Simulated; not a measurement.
# Mg4O4H4F4, PBE: a self-consistent calculation at fixed positions

Program: an electronic-structure code (development build), plane waves with its own PAW datasets. The cell is strained, with displaced atoms. It was generated, and needn't be a real material.

## Input

Lengths are in Å, energies in eV and positions fractional. Keys for the starting density, mixing and convergence are left out.

```yaml
crystal:
  lattice:
    - [10.136791, -0.117745, -0.090467]
    - [-0.035711, 3.083599, 0.017883]
    - [-0.04176, 0.027218, 4.833008]
  atoms:
    - { symbol: Mg, position: [0.129302, 0.745677, 0.506362] }
    - { symbol: Mg, position: [0.369924, 0.260919, 0.00896] }
    - { symbol: Mg, position: [0.631828, 0.770299, 0.975388] }
    - { symbol: Mg, position: [0.872591, 0.257669, 0.495548] }
    - { symbol: O, position: [0.453537, 0.741614, 0.775583] }
    - { symbol: O, position: [0.043741, 0.251978, 0.285014] }
    - { symbol: O, position: [0.947471, 0.737114, 0.710451] }
    - { symbol: O, position: [0.542254, 0.238991, 0.206501] }
    - { symbol: H, position: [0.930084, 0.740399, 0.906837] }
    - { symbol: H, position: [0.577734, 0.262611, 0.421595] }
    - { symbol: H, position: [0.421257, 0.746551, 0.582932] }
    - { symbol: H, position: [0.070968, 0.229766, 0.095976] }
    - { symbol: F, position: [0.209675, 0.259268, 0.747404] }
    - { symbol: F, position: [0.291436, 0.750493, 0.248656] }
    - { symbol: F, position: [0.707586, 0.231684, 0.756642] }
    - { symbol: F, position: [0.798152, 0.732594, 0.251141] }
kpoints:
  mp_grid: { grid: [2, 6, 4], shift: [0.0, 0.5, 0.0] }
magnetization:
  spin_polarized: false
scf:
  occupations: { method: fermi_dirac }
  lower_state_search: "off"
hamiltonian:
  pseudopotentials: { kind: paw }
  xc: pbe
basis:
  ecutwfc: 420
```

## Result

- Free energy: -13278.9033 eV per cell, -829.9315 eV per atom (its zero depends on the PAW datasets)
- Energy extrapolated to zero smearing: -13278.9033 eV per cell
- Valence electrons: 96
- k-points at the start of the run: 24
- Spin: not polarised

Electrons near each atom are the smooth valence density's integral over a sphere (radii in Å: Mg 1.40, O 0.95, H 0.66, F 0.96). The spheres may overlap, only waves up to 11 Å⁻¹ are summed, and the values aren't ionic charges.

| Atom | Electrons |
|---|---|
| Mg 1 | 9.56 |
| Mg 2 | 9.66 |
| Mg 3 | 9.65 |
| Mg 4 | 9.77 |
| O 5 | 5.91 |
| O 6 | 5.94 |
| O 7 | 5.94 |
| O 8 | 5.81 |
| H 9 | 1.04 |
| H 10 | 0.77 |
| H 11 | 1.01 |
| H 12 | 1.06 |
| F 13 | 6.75 |
| F 14 | 6.75 |
| F 15 | 6.76 |
| F 16 | 6.75 |

Long-wave Fourier components of the smooth valence density, as its integral over the cell times exp(-iG·r), in electrons:

| h k l | d, Å | Re | Im |
|---|---|---|---|
| 1 0 0 | 10.134 | 0.35 | 0.05 |
| 2 0 0 | 5.067 | -3.80 | 1.29 |
| 0 0 1 | 4.832 | -0.19 | 0.99 |
| 1 0 -1 | 4.391 | -23.8 | 1.40 |
| 1 0 1 | 4.333 | -26.0 | -0.69 |
| 2 0 -1 | 3.528 | -3.24 | 0.26 |
| 2 0 1 | 3.467 | 1.92 | -1.12 |
| 3 0 0 | 3.378 | -0.28 | 0.95 |
| 0 1 0 | 3.083 | -0.79 | -0.01 |
| 1 -1 0 | 2.969 | -1.25 | 1.02 |
| 1 1 0 | 2.931 | -1.72 | 1.47 |
| 3 0 -1 | 2.791 | 19.7 | -1.13 |
| 3 0 1 | 2.746 | 18.3 | 0.23 |
| 2 -1 0 | 2.661 | -5.73 | -1.99 |

This state isn't known to be the ground state.
